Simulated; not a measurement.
# Pt4Sn4ZrHf3, PBE: a self-consistent calculation at fixed positions

Program: an electronic-structure code (development build), plane waves with its own PAW datasets. The cell is a crystal's, with a point defect. It was generated, and needn't be a real material.

## Input

Lengths are in Å, energies in eV and positions fractional. Keys for the starting density, mixing and convergence are left out.

```yaml
crystal:
  lattice:
    - [-3.175983, 3.102575, 6.259311]
    - [2.989262, -3.05364, 6.141483]
    - [3.078399, 3.073884, -0.034447]
  atoms:
    - { symbol: Pt, position: [0.280232, 0.231534, 0.961618] }
    - { symbol: Pt, position: [0.224784, 0.762689, 0.50736] }
    - { symbol: Pt, position: [0.767897, 0.28535, 0.444744] }
    - { symbol: Pt, position: [0.761933, 0.752906, 0.006443] }
    - { symbol: Sn, position: [0.000248, 0.009802, 0.964893] }
    - { symbol: Sn, position: [0.993624, 0.524215, 0.436808] }
    - { symbol: Sn, position: [0.509144, 0.99658, 0.482365] }
    - { symbol: Sn, position: [0.486361, 0.477503, 0.9439] }
    - { symbol: Zr, position: [0.105475, 0.142611, 0.512711] }
    - { symbol: Hf, position: [0.131242, 0.607896, 0.91699] }
    - { symbol: Hf, position: [0.620517, 0.082456, 0.955744] }
    - { symbol: Hf, position: [0.594825, 0.656268, 0.457442] }
kpoints:
  mp_grid: { grid: [3, 3, 4], shift: [0.0, 0.5, 0.5] }
magnetization:
  spin_polarized: false
scf:
  occupations: { method: fermi_dirac }
  lower_state_search: "off"
hamiltonian:
  pseudopotentials: { kind: paw }
  xc: pbe
basis:
  ecutwfc: 420
```

## Result

- Free energy: -125532.9336 eV per cell, -10461.0778 eV per atom (its zero depends on the PAW datasets)
- Energy extrapolated to zero smearing: -125532.8212 eV per cell
- Valence electrons: 218
- k-points at the start of the run: 18
- Spin: not polarised

Electrons near each atom are the smooth valence density's integral over a sphere (radii in Å: Pt 1.40, Sn 1.40, Zr 1.40, Hf 1.40). The spheres may overlap, only waves up to 11 Å⁻¹ are summed, and the values aren't ionic charges.

| Atom | Electrons |
|---|---|
| Pt 1 | 17.27 |
| Pt 2 | 17.26 |
| Pt 3 | 17.11 |
| Pt 4 | 17.35 |
| Sn 5 | 12.62 |
| Sn 6 | 12.71 |
| Sn 7 | 12.92 |
| Sn 8 | 12.57 |
| Zr 9 | 10.64 |
| Hf 10 | 24.67 |
| Hf 11 | 24.78 |
| Hf 12 | 24.43 |

Long-wave Fourier components of the smooth valence density, as its integral over the cell times exp(-iG·r), in electrons:

| h k l | d, Å | Re | Im |
|---|---|---|---|
| 1 0 0 | 7.219 | -10.1 | 6.37 |
| 0 1 0 | 7.038 | -4.49 | 15.0 |
| 1 1 0 | 6.198 | -9.49 | 14.7 |
| 1 -1 0 | 4.355 | -13.8 | 7.00 |
| 0 0 1 | 4.350 | 10.3 | 10.8 |
| 2 1 0 | 3.773 | 21.8 | 2.00 |
| 1 0 -1 | 3.743 | -11.9 | -8.78 |
| 0 1 -1 | 3.714 | 10.8 | -15.7 |
| 1 0 1 | 3.709 | 19.8 | -3.46 |
| 1 2 0 | 3.695 | -4.73 | 4.17 |
| 0 1 1 | 3.687 | 13.2 | -9.52 |
| 2 0 0 | 3.609 | -2.44 | -56.9 |
| 1 1 -1 | 3.587 | 1.80 | 63.5 |
| 1 1 1 | 3.534 | -39.8 | 66.3 |

This state isn't known to be the ground state.
